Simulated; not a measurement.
# O6Tl6F2C2, r2SCAN: a self-consistent calculation at fixed positions

Program: an electronic-structure code (development build), plane waves with its own PAW datasets. The cell matches entry 2106817 of the Crystallography Open Database, at 1.008 times its volume per atom.

## Input

Lengths are in Å, energies in eV and positions fractional. Keys for the starting density, mixing and convergence are left out.

```yaml
crystal:
  lattice:
    - [3.816529, 6.43155, 0.0]
    - [-3.713257, 6.43155, 0.0]
    - [0.0, 0.0, 6.08499]
  atoms:
    - { symbol: O, position: [0.6764, 0.5051, 0.25] }
    - { symbol: O, position: [0.3236, 0.4949, 0.75] }
    - { symbol: O, position: [0.8114, 0.1746, 0.25] }
    - { symbol: O, position: [0.1886, 0.8254, 0.75] }
    - { symbol: O, position: [0.0142, 0.3028, 0.25] }
    - { symbol: O, position: [0.9858, 0.6972, 0.75] }
    - { symbol: Tl, position: [0.25, 0.908, 0.25] }
    - { symbol: Tl, position: [0.75, 0.092, 0.75] }
    - { symbol: Tl, position: [0.8417, 0.7471, 0.25] }
    - { symbol: Tl, position: [0.1583, 0.2529, 0.75] }
    - { symbol: F, position: [0.5, 0.0, 0.0] }
    - { symbol: F, position: [0.5, 0.0, 0.5] }
    - { symbol: C, position: [0.8303, 0.3271, 0.25] }
    - { symbol: C, position: [0.1697, 0.6729, 0.75] }
    - { symbol: Tl, position: [0.4074, 0.3437, 0.25] }
    - { symbol: Tl, position: [0.5926, 0.6563, 0.75] }
kpoints:
  mp_grid: { grid: [3, 3, 3], shift: [0.0, 0.5, 0.0] }
magnetization:
  spin_polarized: false
scf:
  occupations: { method: fermi_dirac }
  lower_state_search: "off"
hamiltonian:
  pseudopotentials: { kind: paw }
  xc: r2scan
basis:
  ecutwfc: 500
```

## Result

- Free energy: -74286.0815 eV per cell, -4642.8801 eV per atom (its zero depends on the PAW datasets)
- Energy extrapolated to zero smearing: -74286.0815 eV per cell
- Valence electrons: 136
- k-points at the start of the run: 10
- Spin: not polarised

Electrons near each atom are the smooth valence density's integral over a sphere (radii in Å: O 0.95, Tl 1.40, F 0.96, C 1.06). The spheres may overlap, only waves up to 11 Å⁻¹ are summed, and the values aren't ionic charges.

| Atom | Electrons |
|---|---|
| O 1 | 6.00 |
| O 2 | 6.00 |
| O 3 | 6.08 |
| O 4 | 6.08 |
| O 5 | 5.94 |
| O 6 | 5.94 |
| Tl 7 | 11.13 |
| Tl 8 | 11.13 |
| Tl 9 | 11.13 |
| Tl 10 | 11.13 |
| F 11 | 6.67 |
| F 12 | 6.67 |
| C 13 | 6.40 |
| C 14 | 6.40 |
| Tl 15 | 11.13 |
| Tl 16 | 11.13 |

Long-wave Fourier components of the smooth valence density, as its integral over the cell times exp(-iG·r), in electrons:

| h k l | d, Å | Re | Im |
|---|---|---|---|
| 1 0 0 | 6.521 | -6.03 | 0.00 |
| 0 1 0 | 6.476 | 6.20 | 0.00 |
| 1 1 0 | 6.432 | -4.83 | 0.00 |
| 1 0 1 | 4.449 | 9.95 | 0.00 |
| 1 0 -1 | 4.449 | -9.95 | 0.00 |
| 0 1 1 | 4.434 | -10.7 | 0.00 |
| 0 1 -1 | 4.434 | 10.7 | 0.00 |
| 1 1 1 | 4.420 | -10.1 | 0.00 |
| 1 1 -1 | 4.420 | 10.1 | 0.00 |
| 1 -1 0 | 3.765 | -0.95 | 0.00 |
| 2 1 0 | 3.739 | 1.12 | 0.00 |
| 1 2 0 | 3.713 | -2.24 | 0.00 |
| 2 0 0 | 3.260 | -9.01 | 0.00 |
| 0 2 0 | 3.238 | -9.01 | 0.00 |

This state isn't known to be the ground state.
